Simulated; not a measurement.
# Rb2Al2F8, PBE: a self-consistent calculation at fixed positions

Program: an electronic-structure code (development build), plane waves with its own PAW datasets. The cell is a slab in vacuum. It was generated, and needn't be a real material.

## Input

Lengths are in Å, energies in eV and positions fractional. Keys for the starting density, mixing and convergence are left out.

```yaml
crystal:
  lattice:
    - [5.067613, 0.0, 0.0]
    - [0.533467, -6.284554, 0.0]
    - [0.0, 0.0, 18.3314796]
  atoms:
    - { symbol: Rb, position: [0.976481, 0.482096, 0.53366671] }
    - { symbol: Rb, position: [0.527848, 0.481313, 0.40169224] }
    - { symbol: Al, position: [0.989493, 0.000832, 0.39261606] }
    - { symbol: Al, position: [0.517822, 0.978134, 0.5383127] }
    - { symbol: F, position: [0.224786, 0.990074, 0.60738394] }
    - { symbol: F, position: [0.264538, 0.978009, 0.46311215] }
    - { symbol: F, position: [0.770066, 0.979809, 0.47613672] }
    - { symbol: F, position: [0.739024, 0.983515, 0.60630584] }
    - { symbol: F, position: [0.001306, 0.271315, 0.40056307] }
    - { symbol: F, position: [0.484519, 0.726137, 0.54275525] }
    - { symbol: F, position: [0.997416, 0.721306, 0.39400302] }
    - { symbol: F, position: [0.476707, 0.273584, 0.52858669] }
kpoints:
  mp_grid: { grid: [4, 3, 1], shift: [0.5, 0.0, 0.0] }
magnetization:
  spin_polarized: false
scf:
  occupations: { method: fermi_dirac }
hamiltonian:
  pseudopotentials: { kind: paw }
  xc: pbe
basis:
  ecutwfc: 420
efield:
  axis: 3
  dipole_correction: true
```

## Result

- Free energy: -14086.6540 eV per cell, -1173.8878 eV per atom (its zero depends on the PAW datasets)
- Energy extrapolated to zero smearing: -14086.5562 eV per cell
- Valence electrons: 80
- k-points at the start of the run: 6
- Spin: not polarised

Electrons near each atom are the smooth valence density's integral over a sphere (radii in Å: Rb 1.40, Al 1.40, F 0.96). The spheres may overlap, only waves up to 11 Å⁻¹ are summed, and the values aren't ionic charges.

| Atom | Electrons |
|---|---|
| Rb 1 | 7.46 |
| Rb 2 | 7.47 |
| Al 3 | 3.58 |
| Al 4 | 5.69 |
| F 5 | 6.57 |
| F 6 | 6.78 |
| F 7 | 6.82 |
| F 8 | 6.70 |
| F 9 | 6.75 |
| F 10 | 6.82 |
| F 11 | 6.73 |
| F 12 | 6.74 |

Long-wave Fourier components of the smooth valence density, as its integral over the cell times exp(-iG·r), in electrons:

| h k l | d, Å | Re | Im |
|---|---|---|---|
| 0 0 1 | 18.331 | -70.0 | -3.31 |
| 0 0 2 | 9.166 | 44.6 | 4.27 |
| 0 1 0 | 6.285 | 11.9 | 1.45 |
| 0 0 3 | 6.111 | -15.4 | -2.35 |
| 0 1 1 | 5.945 | -11.3 | 7.61 |
| 0 1 -1 | 5.945 | -9.12 | -9.69 |
| 0 1 2 | 5.183 | 7.90 | -11.9 |
| 0 1 -2 | 5.183 | 4.18 | 12.0 |
| 1 0 0 | 5.050 | 0.82 | 0.83 |
| 1 0 1 | 4.868 | 1.14 | -7.25 |
| 1 0 -1 | 4.868 | 0.55 | 5.92 |
| 0 0 4 | 4.583 | -6.32 | -1.23 |
| 1 0 2 | 4.423 | -5.20 | 11.1 |
| 1 0 -2 | 4.423 | -4.62 | -10.5 |

This state isn't known to be the ground state.
